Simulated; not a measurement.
# TmSb3Mg, a composed functional: a self-consistent calculation at fixed positions

Program: an electronic-structure code (development build), plane waves with its own PAW datasets. The cell is a known structure type with other elements put in, at an estimated volume. It was generated, and needn't be a real material.

## Input

Lengths are in Å, energies in eV and positions fractional. Keys for the starting density, mixing and convergence are left out.

```yaml
crystal:
  lattice:
    - [0.0, 4.76579, 0.0]
    - [4.76579, 0.0, 0.0]
    - [2.382895, 2.382895, -6.417226]
  atoms:
    - { symbol: Tm, position: [0.0, 0.0, 0.0] }
    - { symbol: Sb, position: [0.6108, 0.6108, 0.7784] }
    - { symbol: Sb, position: [0.3892, 0.3892, 0.2216] }
    - { symbol: Sb, position: [0.75, 0.25, 0.5] }
    - { symbol: Mg, position: [0.25, 0.75, 0.5] }
kpoints:
  mp_grid: { grid: [4, 4, 3], shift: [0.0, 0.0, 0.5] }
magnetization:
  spin_polarized: false
scf:
  occupations: { method: gaussian, width: 0.0331 }
  lower_state_search: "off"
hamiltonian:
  pseudopotentials: { kind: paw }
  xc: { exchange: { rpbe: 0.87, pbe: 0.13 }, correlation: pbe }
basis:
  ecutwfc: 420
```

## Result

- Free energy: -34324.5022 eV per cell, -6864.9004 eV per atom (its zero depends on the PAW datasets)
- Energy extrapolated to zero smearing: -34324.4925 eV per cell
- Valence electrons: 78
- k-points at the start of the run: 17
- Spin: not polarised

Electrons near each atom are the smooth valence density's integral over a sphere (radii in Å: Tm 1.40, Sb 1.40, Mg 1.40). The spheres may overlap, only waves up to 11 Å⁻¹ are summed, and the values aren't ionic charges.

| Atom | Electrons |
|---|---|
| Tm 1 | 20.75 |
| Sb 2 | 13.17 |
| Sb 3 | 13.17 |
| Sb 4 | 13.03 |
| Mg 5 | 8.79 |

Long-wave Fourier components of the smooth valence density, as its integral over the cell times exp(-iG·r), in electrons:

| h k l | d, Å | Re | Im |
|---|---|---|---|
| 0 0 1 | 6.417 | 3.25 | 0.00 |
| 0 1 0 | 4.468 | 1.15 | -3.26 |
| 0 1 1 | 4.468 | 1.14 | 3.26 |
| 1 0 0 | 4.468 | 1.15 | 3.26 |
| 1 0 1 | 4.468 | 1.14 | -3.26 |
| 1 1 1 | 3.370 | 19.1 | 0.00 |
| 1 -1 0 | 3.370 | 19.1 | 0.00 |
| 0 0 2 | 3.209 | 15.4 | 0.00 |
| 0 1 2 | 3.184 | 25.5 | -2.09 |
| 0 1 -1 | 3.184 | 25.5 | 2.09 |
| 1 0 2 | 3.184 | 25.5 | 2.09 |
| 1 0 -1 | 3.184 | 25.5 | -2.09 |
| 1 1 0 | 2.984 | 34.7 | 0.00 |
| 1 1 2 | 2.984 | 34.7 | 0.00 |

This state isn't known to be the ground state.
